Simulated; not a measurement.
# Si2Hg2La, PBE: a self-consistent calculation at fixed positions

Program: an electronic-structure code (development build), plane waves with its own PAW datasets. The cell is a known structure type with other elements put in, then strained and with its atoms displaced. It was generated, and needn't be a real material.

## Input

Lengths are in Å, energies in eV and positions fractional. Keys for the starting density, mixing and convergence are left out.

```yaml
crystal:
  lattice:
    - [0.008869, 4.423245, 0.015659]
    - [4.451112, 0.008869, -0.001577]
    - [2.231798, 2.198108, -5.116014]
  atoms:
    - { symbol: Si, position: [0.377569, 0.393486, 0.241136] }
    - { symbol: Si, position: [0.649291, 0.647452, 0.745797] }
    - { symbol: Hg, position: [0.764281, 0.247449, 0.480992] }
    - { symbol: Hg, position: [0.243273, 0.731426, 0.511259] }
    - { symbol: La, position: [0.980848, 0.97328, 0.008886] }
kpoints:
  mp_grid: { grid: [5, 5, 4], shift: [0.5, 0.0, 0.0] }
magnetization:
  spin_polarized: false
scf:
  occupations: { method: fermi_dirac }
  lower_state_search: "off"
hamiltonian:
  pseudopotentials: { kind: paw }
  xc: pbe
basis:
  ecutwfc: 420
```

## Result

- Free energy: -35148.6667 eV per cell, -7029.7333 eV per atom (its zero depends on the PAW datasets)
- Energy extrapolated to zero smearing: -35148.6238 eV per cell
- Valence electrons: 59
- k-points at the start of the run: 51
- Spin: not polarised

Electrons near each atom are the smooth valence density's integral over a sphere (radii in Å: Si 1.40, Hg 1.40, La 1.40). The spheres may overlap, only waves up to 11 Å⁻¹ are summed, and the values aren't ionic charges.

| Atom | Electrons |
|---|---|
| Si 1 | 3.51 |
| Si 2 | 3.54 |
| Hg 3 | 18.94 |
| Hg 4 | 18.93 |
| La 5 | 8.23 |

Long-wave Fourier components of the smooth valence density, as its integral over the cell times exp(-iG·r), in electrons:

| h k l | d, Å | Re | Im |
|---|---|---|---|
| 0 0 1 | 5.123 | -25.8 | -1.23 |
| 0 1 1 | 4.084 | 1.72 | 0.83 |
| 0 1 0 | 4.081 | 1.62 | 1.31 |
| 1 0 0 | 4.071 | 5.36 | 0.92 |
| 1 0 1 | 4.051 | 3.80 | 0.54 |
| 1 1 1 | 3.144 | -19.4 | -1.16 |
| 1 -1 0 | 3.131 | -19.1 | 2.24 |
| 1 0 -1 | 2.712 | 0.71 | 0.61 |
| 0 1 2 | 2.711 | 7.45 | 0.51 |
| 0 1 -1 | 2.709 | 7.54 | 0.70 |
| 1 0 2 | 2.694 | 1.35 | -0.04 |
| 1 1 0 | 2.685 | 25.3 | 1.90 |
| 1 -1 -1 | 2.678 | 25.3 | -2.53 |
| 1 1 2 | 2.674 | 25.6 | 2.58 |

This state isn't known to be the ground state.
